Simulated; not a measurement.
# Ca2AuPt3, PBE +U with spin-orbit coupling: a self-consistent calculation at fixed positions

Program: an electronic-structure code (development build), plane waves with its own PAW datasets. The cell is a known structure type with other elements put in, at an estimated volume. It was generated, and needn't be a real material.

## Input

Lengths are in Å, energies in eV and positions fractional. Keys for the starting density, mixing and convergence are left out.

```yaml
crystal:
  lattice:
    - [0.0, 0.0, 3.58776]
    - [0.0, -4.160216, 0.0]
    - [6.73682, 2.080108, -1.79388]
  atoms:
    - { symbol: Ca, position: [0.65, 0.15, 0.3] }
    - { symbol: Ca, position: [0.35, 0.85, 0.7] }
    - { symbol: Au, position: [0.0, 0.5, 0.0] }
    - { symbol: Pt, position: [0.84, 0.34, 0.68] }
    - { symbol: Pt, position: [0.16, 0.66, 0.32] }
    - { symbol: Pt, position: [0.0, 0.0, 0.0] }
kpoints:
  mp_grid: { grid: [5, 5, 3], shift: [0.5, 0.5, 0.5] }
magnetization:
  noncollinear: true
  spin_orbit: true
scf:
  occupations: { method: fermi_dirac, width: 0.1062 }
hamiltonian:
  pseudopotentials: { kind: paw_fr }
  xc: pbe
  hubbard:
    projectors: all-electron-ortho-atomic
    sites: [{ species: Pt, l: d, u_eff: 3.75 }]
    double_counting: amf
basis:
  ecutwfc: 420
```

## Result

- Free energy: -54482.9877 eV per cell, -9080.4979 eV per atom (its zero depends on the PAW datasets)
- Energy extrapolated to zero smearing: -54482.9347 eV per cell
- Valence electrons: 93
- k-points at the start of the run: 38
- Spin: spinor wavefunctions, with every site's spin moment under 0.01 μB

Electrons near each atom are the smooth valence density's integral over a sphere (radii in Å: Ca 1.40, Au 1.40, Pt 1.40). The spheres may overlap, only waves up to 11 Å⁻¹ are summed, and the values aren't ionic charges.

| Atom | Electrons |
|---|---|
| Ca 1 | 8.99 |
| Ca 2 | 8.99 |
| Au 3 | 20.06 |
| Pt 4 | 17.57 |
| Pt 5 | 17.57 |
| Pt 6 | 18.43 |

Eigenvalues of the Hubbard occupation matrices (spin and orbital together):

- Pt 4 5d: 0.89 0.89 0.93 0.93 0.96 0.96 0.96 0.96 0.98 0.98
- Pt 5 5d: 0.89 0.89 0.93 0.93 0.96 0.96 0.96 0.96 0.98 0.98
- Pt 6 5d: 0.83 0.83 0.89 0.89 0.96 0.96 0.97 0.97 0.98 0.98

Long-wave Fourier components of the smooth valence density, as its integral over the cell times exp(-iG·r), in electrons:

| h k l | d, Å | Re | Im |
|---|---|---|---|
| 0 0 1 | 6.737 | 14.1 | 0.00 |
| 0 1 0 | 3.975 | -6.99 | 0.00 |
| 0 1 -1 | 3.975 | -6.99 | 0.00 |
| 1 0 0 | 3.467 | 30.9 | 0.00 |
| 1 0 -1 | 3.467 | 30.9 | 0.00 |
| 0 0 2 | 3.368 | -0.66 | 0.00 |
| 0 1 1 | 3.052 | 10.3 | 0.00 |
| 0 1 -2 | 3.052 | 10.3 | 0.00 |
| 1 0 1 | 2.803 | 11.0 | 0.00 |
| 1 0 -2 | 2.803 | 11.0 | 0.00 |
| 1 1 -1 | 2.717 | -30.7 | 0.00 |
| 1 -1 0 | 2.717 | -30.7 | 0.00 |
| 1 1 0 | 2.520 | 9.87 | 0.00 |
| 1 1 -2 | 2.520 | 9.87 | 0.00 |

This state isn't known to be the ground state.
